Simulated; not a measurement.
# Bi6S6O4Sr4F4Cl4, a composed functional: a self-consistent calculation at fixed positions

Program: an electronic-structure code (development build), plane waves with its own PAW datasets. The cell is a stack of two films. It was generated, and needn't be a real material.

## Input

Lengths are in Å, energies in eV and positions fractional. Keys for the starting density, mixing and convergence are left out.

```yaml
crystal:
  lattice:
    - [4.141888, -0.030715, -0.00794]
    - [0.030715, -4.159759, 0.067122]
    - [-0.068524, -0.579266, 35.063481]
  atoms:
    - { symbol: Bi, position: [0.194172, 0.541529, 0.135569] }
    - { symbol: Bi, position: [0.214528, 0.523106, 0.266937] }
    - { symbol: Bi, position: [0.714166, 0.023016, 0.527997] }
    - { symbol: Bi, position: [0.203119, 0.499807, 0.444509] }
    - { symbol: Bi, position: [0.716279, 0.007132, 0.334472] }
    - { symbol: Bi, position: [0.704262, 0.047072, 0.066593] }
    - { symbol: S, position: [0.210072, 0.507065, 0.033152] }
    - { symbol: S, position: [0.242206, 0.564289, 0.370991] }
    - { symbol: S, position: [0.706296, 0.977386, 0.44014] }
    - { symbol: S, position: [0.250013, 0.585165, 0.525239] }
    - { symbol: S, position: [0.722118, 0.028877, 0.222894] }
    - { symbol: S, position: [0.761548, 0.049293, 0.17654] }
    - { symbol: O, position: [0.187311, 0.023115, 0.106397] }
    - { symbol: O, position: [0.719471, 0.508874, 0.106409] }
    - { symbol: O, position: [0.247014, 0.061996, 0.301003] }
    - { symbol: O, position: [0.735323, 0.597057, 0.292542] }
    - { symbol: Sr, position: [0.974269, 0.616244, 0.641062] }
    - { symbol: Sr, position: [0.970204, 0.608222, 0.845182] }
    - { symbol: Sr, position: [0.560375, 0.198339, 0.757212] }
    - { symbol: Sr, position: [0.43428, 0.150729, 0.966545] }
    - { symbol: F, position: [0.997837, 0.154917, 0.594554] }
    - { symbol: F, position: [0.983923, 0.148656, 0.79698] }
    - { symbol: F, position: [0.42182, 0.653623, 0.594881] }
    - { symbol: F, position: [0.448445, 0.673289, 0.793532] }
    - { symbol: Cl, position: [0.036499, 0.693131, 0.727547] }
    - { symbol: Cl, position: [0.95816, 0.68663, 0.923694] }
    - { symbol: Cl, position: [0.500811, 0.171957, 0.667817] }
    - { symbol: Cl, position: [0.463062, 0.119168, 0.873546] }
kpoints:
  mp_grid: { grid: [4, 4, 1], shift: [0.5, 0.5, 0.0] }
magnetization:
  spin_polarized: false
scf:
  occupations: { method: methfessel_paxton, width: 0.186 }
  lower_state_search: "off"
hamiltonian:
  pseudopotentials: { kind: paw }
  xc:
    exchange: { pbe: { weight: 1.0, kappa: 1.175, mu: 0.1388 } }
    correlation: { pbe: { weight: 1.0, beta: 0.0694 } }
basis:
  ecutwfc: 420
```

## Result

- Free energy: -102553.0316 eV per cell, -3662.6083 eV per atom (its zero depends on the PAW datasets)
- Energy extrapolated to zero smearing: -102553.0209 eV per cell
- Valence electrons: 246
- k-points at the start of the run: 8
- Spin: not polarised

Electrons near each atom are the smooth valence density's integral over a sphere (radii in Å: Bi 1.40, S 1.32, O 0.95, Sr 1.40, F 0.96, Cl 1.28). The spheres may overlap, only waves up to 11 Å⁻¹ are summed, and the values aren't ionic charges.

| Atom | Electrons |
|---|---|
| Bi 1 | 12.67 |
| Bi 2 | 12.64 |
| Bi 3 | 12.48 |
| Bi 4 | 12.65 |
| Bi 5 | 12.54 |
| Bi 6 | 12.50 |
| S 7 | 5.18 |
| S 8 | 5.21 |
| S 9 | 5.16 |
| S 10 | 5.18 |
| S 11 | 6.10 |
| S 12 | 6.11 |
| O 13 | 5.56 |
| O 14 | 5.56 |
| O 15 | 5.59 |
| O 16 | 5.60 |
| Sr 17 | 7.98 |
| Sr 18 | 7.97 |
| Sr 19 | 8.06 |
| Sr 20 | 7.93 |
| F 21 | 6.61 |
| F 22 | 6.71 |
| F 23 | 6.63 |
| F 24 | 6.69 |
| Cl 25 | 6.25 |
| Cl 26 | 6.22 |
| Cl 27 | 6.25 |
| Cl 28 | 6.23 |

Long-wave Fourier components of the smooth valence density, as its integral over the cell times exp(-iG·r), in electrons:

| h k l | d, Å | Re | Im |
|---|---|---|---|
| 0 0 1 | 35.049 | -6.09 | -14.0 |
| 0 0 2 | 17.525 | -9.18 | -7.66 |
| 0 0 3 | 11.683 | -7.41 | -8.19 |
| 0 0 4 | 8.762 | -7.35 | -36.8 |
| 0 0 5 | 7.010 | -21.5 | -0.22 |
| 0 0 6 | 5.842 | -11.6 | 36.7 |
| 0 0 7 | 5.007 | 3.56 | 0.49 |
| 0 0 8 | 4.381 | -6.28 | -5.84 |
| 0 1 0 | 4.158 | -0.17 | 1.18 |
| 0 1 1 | 4.145 | 3.92 | -4.58 |
| 1 0 0 | 4.141 | 3.38 | -2.96 |
| 1 0 -1 | 4.115 | 1.73 | 0.76 |
| 0 1 -1 | 4.113 | 0.67 | -8.15 |
| 1 0 1 | 4.111 | -4.44 | 0.05 |

This state isn't known to be the ground state.
